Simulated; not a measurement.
# U4, PBE: a self-consistent calculation at fixed positions

Program: an electronic-structure code (development build), plane waves with its own PAW datasets. The cell matches entry 9008584 of the Crystallography Open Database, at 1.010 times its volume per atom.

## Input

Lengths are in Å, energies in eV and positions fractional. Keys for the starting density, mixing and convergence are left out.

```yaml
crystal:
  lattice:
    - [1.43158564, 2.94392997, -4.97092281]
    - [1.43158564, -2.94392997, 0.0]
    - [1.43158564, 2.94392997, 4.97092281]
  atoms:
    - { symbol: U, position: [0.42625, 0.8975, 0.67625] }
    - { symbol: U, position: [0.92625, 0.8975, 0.17625] }
    - { symbol: U, position: [0.07375, 0.1025, 0.82375] }
    - { symbol: U, position: [0.57375, 0.1025, 0.32375] }
kpoints:
  mp_grid: { grid: [4, 7, 4], shift: [0.0, 0.5, 0.0] }
magnetization:
  spin_polarized: true
scf:
  occupations: { method: fermi_dirac, width: 0.1208 }
hamiltonian:
  pseudopotentials: { kind: paw }
  xc: pbe
basis:
  ecutwfc: 420
```

## Result

- Free energy: -56362.2813 eV per cell, -14090.5703 eV per atom (its zero depends on the PAW datasets)
- Energy extrapolated to zero smearing: -56362.0338 eV per cell
- Valence electrons: 56
- k-points at the start of the run: 37
- Spin: collinear, with every site's spin moment under 0.01 μB

Electrons near each atom are the smooth valence density's integral over a sphere (radii in Å: U 1.40). The spheres may overlap, only waves up to 11 Å⁻¹ are summed, and the values aren't ionic charges.

| Atom | Electrons |
|---|---|
| U 1 | 11.52 |
| U 2 | 11.52 |
| U 3 | 11.52 |
| U 4 | 11.52 |

Long-wave Fourier components of the smooth valence density, as the integral over the cell of the density times exp(-iG·r), in electrons:

| h k l | d, Å | Re | Im |
|---|---|---|---|
| 1 -1 1 | 2.944 | 6.00 | 0.00 |
| 0 1 0 | 2.575 | 13.0 | 0.00 |
| 1 0 1 | 2.575 | 13.0 | 0.00 |
| 0 1 -2 | 2.533 | -14.8 | 0.00 |
| 2 -1 0 | 2.533 | 14.8 | 0.00 |
| 2 0 -2 | 2.486 | -14.6 | 0.00 |
| 1 1 -1 | 2.286 | -7.01 | 0.00 |
| 0 0 2 | 2.286 | -7.01 | 0.00 |
| 1 -1 -1 | 2.286 | 7.01 | 0.00 |
| 2 0 0 | 2.286 | 7.01 | 0.00 |
| 1 1 -3 | 1.899 | -1.60 | 0.00 |
| 3 -1 -1 | 1.899 | -1.60 | 0.00 |
| 1 0 -3 | 1.788 | -3.55 | 0.00 |
| 2 1 -2 | 1.788 | -3.55 | 0.00 |

This state isn't known to be the ground state. An open f shell has many self-consistent states, and a run often ends in a higher one.
